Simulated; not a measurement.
# Pb2Li2, a composed functional: a self-consistent calculation at fixed positions

Program: an electronic-structure code (development build), plane waves with its own PAW datasets. The cell is strained, with displaced atoms. It was generated, and needn't be a real material.

## Input

Lengths are in Å, energies in eV and positions fractional. Keys for the starting density, mixing and convergence are left out.

```yaml
crystal:
  lattice:
    - [3.451705, -0.015155, -3.539644]
    - [0.03834, 3.534919, 0.053495]
    - [3.37796, 0.091835, 3.465899]
  atoms:
    - { symbol: Pb, position: [0.986601, 0.001726, 0.001019] }
    - { symbol: Pb, position: [0.514024, 0.993469, 0.501953] }
    - { symbol: Li, position: [0.991303, 0.521475, 0.495132] }
    - { symbol: Li, position: [0.513184, 0.507561, 0.999869] }
kpoints:
  mp_grid: { grid: [2, 3, 2], shift: [0, 0, 0] }
magnetization:
  spin_polarized: false
scf:
  occupations: { method: methfessel_paxton, width: 0.036 }
hamiltonian:
  pseudopotentials: { kind: paw }
  xc:
    exchange: pbe
    correlation: pbe
    exx: { coeff: 0.123, omega: 0.337 }
basis:
  ecutwfc: 420
```

## Result

The hybrid ran on the mesh above. Its free energy and density were then corrected to a 4×5×4 mesh, by adding the change that a PBE run showed between the two meshes.

- Free energy: -24226.8790 eV per cell, -6056.7197 eV per atom (its zero depends on the PAW datasets)
- Valence electrons: 34
- k-points at the start of the run: 8
- Spin: not polarised

Electrons near each atom are the smooth valence density's integral over a sphere (radii in Å: Pb 1.40, Li 1.40). The spheres may overlap, only waves up to 11 Å⁻¹ are summed, and the values aren't ionic charges.

| Atom | Electrons |
|---|---|
| Pb 1 | 12.06 |
| Pb 2 | 12.06 |
| Li 3 | 2.68 |
| Li 4 | 2.68 |

Long-wave Fourier components of the smooth valence density, as its integral over the cell times exp(-iG·r), in electrons:

| h k l | d, Å | Re | Im |
|---|---|---|---|
| 1 0 0 | 4.942 | 0.01 | 2.20 |
| 0 1 0 | 3.533 | 13.4 | 0.64 |
| 1 0 -1 | 3.501 | 13.3 | 0.25 |
| 1 0 1 | 3.414 | 13.0 | -0.20 |
| 0 1 1 | 2.905 | -0.01 | -0.43 |
| 1 -1 0 | 2.881 | 0.06 | 1.18 |
| 1 1 0 | 2.867 | -0.02 | 0.75 |
| 0 1 -1 | 2.804 | -0.01 | -0.61 |
| 1 -1 -1 | 2.526 | 15.4 | 0.11 |
| 1 1 1 | 2.483 | 15.1 | -0.25 |
| 2 0 0 | 2.471 | 14.9 | -0.14 |
| 1 1 -1 | 2.449 | 14.8 | -0.14 |
| 1 -1 1 | 2.428 | 14.6 | 0.00 |
| 0 0 2 | 2.418 | 14.7 | -0.11 |

This state isn't known to be the ground state.
